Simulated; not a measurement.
# TlBi, a composed functional: a self-consistent calculation at fixed positions

Program: an electronic-structure code (development build), plane waves with its own PAW datasets. The cell is a known structure type with other elements put in, at an estimated volume. It was generated, and needn't be a real material.

## Input

Lengths are in Å, energies in eV and positions fractional. Keys for the starting density, mixing and convergence are left out.

```yaml
crystal:
  lattice:
    - [0.0, 3.209795, 3.209795]
    - [3.209795, 0.0, 3.209795]
    - [3.209795, 3.209795, 0.0]
  atoms:
    - { symbol: Tl, position: [0.0, 0.0, 0.0] }
    - { symbol: Bi, position: [0.5, 0.5, 0.5] }
kpoints:
  mp_grid: { grid: [3, 3, 3], shift: [0, 0, 0] }
magnetization:
  spin_polarized: false
scf:
  occupations: { method: fermi_dirac, width: 0.0828 }
hamiltonian:
  pseudopotentials: { kind: paw }
  xc:
    exchange: pbe
    correlation: pbe
    exx: { coeff: 0.252, omega: 0.226 }
basis:
  ecutwfc: 420
```

## Result

The hybrid ran on the mesh above. Its free energy and density were then corrected to a 5×5×5 mesh, by adding the change that a PBE run showed between the two meshes.

- Free energy: -23847.5301 eV per cell, -11923.7651 eV per atom (its zero depends on the PAW datasets)
- Valence electrons: 28
- k-points at the start of the run: 4
- Spin: not polarised

Electrons near each atom are the smooth valence density's integral over a sphere (radii in Å: Tl 1.40, Bi 1.40). The spheres may overlap, only waves up to 11 Å⁻¹ are summed, and the values aren't ionic charges.

| Atom | Electrons |
|---|---|
| Tl 1 | 11.26 |
| Bi 2 | 12.74 |

Long-wave Fourier components of the smooth valence density, as its integral over the cell times exp(-iG·r), in electrons:

| h k l | d, Å | Re | Im |
|---|---|---|---|
| 0 1 0 | 3.706 | -1.18 | 0.00 |
| 1 0 0 | 3.706 | -1.18 | 0.00 |
| 0 0 1 | 3.706 | -1.18 | 0.00 |
| 1 1 1 | 3.706 | -1.18 | 0.00 |
| 0 1 1 | 3.210 | 15.8 | 0.00 |
| 1 0 1 | 3.210 | 15.8 | 0.00 |
| 1 1 0 | 3.210 | 15.8 | 0.00 |
| 0 1 -1 | 2.270 | 10.2 | 0.00 |
| 1 0 -1 | 2.270 | 10.2 | 0.00 |
| 1 -1 0 | 2.270 | 10.2 | 0.00 |
| 1 1 2 | 2.270 | 10.2 | 0.00 |
| 1 2 1 | 2.270 | 10.2 | 0.00 |
| 2 1 1 | 2.270 | 10.2 | 0.00 |
| 0 2 1 | 1.936 | -0.54 | 0.00 |

This state isn't known to be the ground state.
